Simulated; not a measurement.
# ZnHo, PBE: a self-consistent calculation at fixed positions

Program: an electronic-structure code (development build), plane waves with its own PAW datasets. The cell is a known structure type with other elements put in, then strained and with its atoms displaced. It was generated, and needn't be a real material.

## Input

Lengths are in Å, energies in eV and positions fractional. Keys for the starting density, mixing and convergence are left out.

```yaml
crystal:
  lattice:
    - [3.575267, -0.126024, -0.052574]
    - [-0.126024, 3.437998, -0.019884]
    - [-0.052574, -0.019884, 3.509826]
  atoms:
    - { symbol: Zn, position: [0.501707, 0.552238, 0.549735] }
    - { symbol: Ho, position: [0.013657, 0.980052, 0.953655] }
kpoints:
  mp_grid: { grid: [5, 5, 5], shift: [0.0, 0.5, 0.0] }
magnetization:
  spin_polarized: false
scf:
  occupations: { method: fermi_dirac }
  lower_state_search: "off"
hamiltonian:
  pseudopotentials: { kind: paw }
  xc: pbe
basis:
  ecutwfc: 420
```

## Result

- Free energy: -14636.3648 eV per cell, -7318.1824 eV per atom (its zero depends on the PAW datasets)
- Energy extrapolated to zero smearing: -14636.0451 eV per cell
- Valence electrons: 33
- k-points at the start of the run: 63
- Spin: not polarised

Electrons near each atom are the smooth valence density's integral over a sphere (radii in Å: Zn 1.40, Ho 1.40). The spheres may overlap, only waves up to 11 Å⁻¹ are summed, and the values aren't ionic charges.

| Atom | Electrons |
|---|---|
| Zn 1 | 11.35 |
| Ho 2 | 19.06 |

Long-wave Fourier components of the smooth valence density, as its integral over the cell times exp(-iG·r), in electrons:

| h k l | d, Å | Re | Im |
|---|---|---|---|
| 1 0 0 | 3.567 | 5.79 | -1.19 |
| 0 0 1 | 3.509 | 5.59 | 7.15 |
| 0 1 0 | 3.431 | 6.06 | 4.80 |
| 1 -1 0 | 2.567 | 19.1 | -0.14 |
| 1 0 -1 | 2.540 | 18.4 | -2.15 |
| 0 1 -1 | 2.469 | 19.0 | -2.04 |
| 1 0 1 | 2.464 | 18.5 | 0.01 |
| 0 1 1 | 2.437 | 16.5 | 0.26 |
| 1 1 0 | 2.388 | 18.2 | -1.97 |
| 1 -1 -1 | 2.084 | 3.51 | -8.66 |
| 1 -1 1 | 2.060 | 3.35 | 0.76 |
| 1 1 -1 | 2.002 | 2.91 | -2.19 |
| 1 1 1 | 1.948 | 3.82 | 6.73 |
| 2 0 0 | 1.784 | 13.7 | -1.50 |

This state isn't known to be the ground state.
